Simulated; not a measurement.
# F2, PBE: a self-consistent calculation at fixed positions

Program: an electronic-structure code (development build), plane waves with its own PAW datasets. The cell is a crystal's, with a point defect. It was generated, and needn't be a real material.

## Input

Lengths are in Å, energies in eV and positions fractional. Keys for the starting density, mixing and convergence are left out.

```yaml
crystal:
  lattice:
    - [0.023604, 2.628044, 2.662186]
    - [2.7416, -0.023747, 2.709537]
    - [2.724401, 2.658196, -0.006548]
  atoms:
    - { symbol: F, position: [0.339425, 0.230828, 0.153575] }
    - { symbol: F, position: [0.886361, 0.802977, 0.61689] }
kpoints:
  mp_grid: { grid: [6, 6, 6], shift: [0.0, 0.0, 0.5] }
magnetization:
  spin_polarized: false
scf:
  occupations: { method: fermi_dirac }
  lower_state_search: "off"
hamiltonian:
  pseudopotentials: { kind: paw }
  xc: pbe
basis:
  ecutwfc: 420
```

## Result

- Free energy: -1608.9906 eV per cell, -804.4953 eV per atom (its zero depends on the PAW datasets)
- Energy extrapolated to zero smearing: -1608.8641 eV per cell
- Valence electrons: 14
- k-points at the start of the run: 108
- Spin: not polarised

Electrons near each atom are the smooth valence density's integral over a sphere (radii in Å: F 0.96). The spheres may overlap, only waves up to 11 Å⁻¹ are summed, and the values aren't ionic charges.

| Atom | Electrons |
|---|---|
| F 1 | 6.23 |
| F 2 | 6.23 |

Long-wave Fourier components of the smooth valence density, as its integral over the cell times exp(-iG·r), in electrons:

| h k l | d, Å | Re | Im |
|---|---|---|---|
| 0 1 0 | 3.138 | 2.40 | -0.26 |
| 0 0 1 | 3.112 | -0.93 | -0.81 |
| 1 1 1 | 3.100 | -2.72 | 0.26 |
| 1 0 0 | 3.065 | 1.18 | -1.02 |
| 0 1 1 | 2.721 | -8.01 | -5.65 |
| 1 1 0 | 2.688 | -6.28 | 6.68 |
| 1 0 1 | 2.655 | -9.71 | -0.11 |
| 1 2 1 | 1.927 | 6.36 | -1.29 |
| 0 1 -1 | 1.908 | 4.64 | -5.05 |
| 1 1 2 | 1.903 | 5.77 | 4.18 |
| 1 0 -1 | 1.898 | 0.98 | -6.91 |
| 1 -1 0 | 1.898 | 5.89 | -4.06 |
| 2 1 1 | 1.870 | 4.52 | -4.69 |
| 0 2 1 | 1.644 | -1.72 | -0.96 |

This state isn't known to be the ground state.
